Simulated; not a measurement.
# Ca2C2O6, r2SCAN: a self-consistent calculation at fixed positions

Program: an electronic-structure code (development build), plane waves with its own PAW datasets. The cell matches entry 9015073 of the Crystallography Open Database, at 0.983 times its volume per atom.

## Input

Lengths are in Å, energies in eV and positions fractional. Keys for the starting density, mixing and convergence are left out.

```yaml
crystal:
  lattice:
    - [2.47351474, 1.42808579, 5.782454]
    - [-2.47351474, 1.42808579, 5.782454]
    - [0.0, -2.85617158, 5.782454]
  atoms:
    - { symbol: Ca, position: [0.0, 0.0, 0.0] }
    - { symbol: Ca, position: [0.5, 0.5, 0.5] }
    - { symbol: C, position: [0.25, 0.25, 0.25] }
    - { symbol: C, position: [0.75, 0.75, 0.75] }
    - { symbol: O, position: [0.4992, 0.0008, 0.25] }
    - { symbol: O, position: [0.25, 0.4992, 0.0008] }
    - { symbol: O, position: [0.0008, 0.25, 0.4992] }
    - { symbol: O, position: [0.5008, 0.9992, 0.75] }
    - { symbol: O, position: [0.75, 0.5008, 0.9992] }
    - { symbol: O, position: [0.9992, 0.75, 0.5008] }
kpoints:
  mp_grid: { grid: [4, 4, 4], shift: [0.0, 0.0, 0.0] }
magnetization:
  spin_polarized: false
scf:
  occupations: { method: methfessel_paxton, width: 0.1355 }
  lower_state_search: "off"
hamiltonian:
  pseudopotentials: { kind: paw }
  xc: r2scan
basis:
  ecutwfc: 500
```

## Result

- Free energy: -7566.2411 eV per cell, -756.6241 eV per atom (its zero depends on the PAW datasets)
- Energy extrapolated to zero smearing: -7566.2411 eV per cell
- Valence electrons: 64
- k-points at the start of the run: 13
- Spin: not polarised

Electrons near each atom are the smooth valence density's integral over a sphere (radii in Å: Ca 1.40, C 1.06, O 0.95). The spheres may overlap, only waves up to 11 Å⁻¹ are summed, and the values aren't ionic charges.

| Atom | Electrons |
|---|---|
| Ca 1 | 8.47 |
| Ca 2 | 8.47 |
| C 3 | 6.66 |
| C 4 | 6.66 |
| O 5 | 6.10 |
| O 6 | 6.10 |
| O 7 | 6.10 |
| O 8 | 6.10 |
| O 9 | 6.10 |
| O 10 | 6.10 |

Long-wave Fourier components of the smooth valence density, as its integral over the cell times exp(-iG·r), in electrons:

| h k l | d, Å | Re | Im |
|---|---|---|---|
| 0 1 1 | 3.841 | -1.88 | 0.00 |
| 1 0 1 | 3.841 | -1.88 | 0.00 |
| 1 1 0 | 3.841 | -1.88 | 0.00 |
| 1 1 2 | 3.048 | 24.6 | 0.00 |
| 1 2 1 | 3.048 | 24.6 | 0.00 |
| 2 1 1 | 3.048 | 24.6 | 0.00 |
| 2 2 2 | 2.891 | -19.7 | 0.00 |
| 1 -1 0 | 2.474 | 4.65 | 0.00 |
| 0 1 -1 | 2.474 | 4.65 | 0.00 |
| 1 0 -1 | 2.474 | 4.65 | 0.00 |
| 0 2 1 | 2.274 | 14.4 | 0.00 |
| 0 1 2 | 2.274 | -14.4 | 0.00 |
| 1 0 2 | 2.274 | 14.4 | 0.00 |
| 1 2 0 | 2.274 | -14.4 | 0.00 |

This state isn't known to be the ground state.
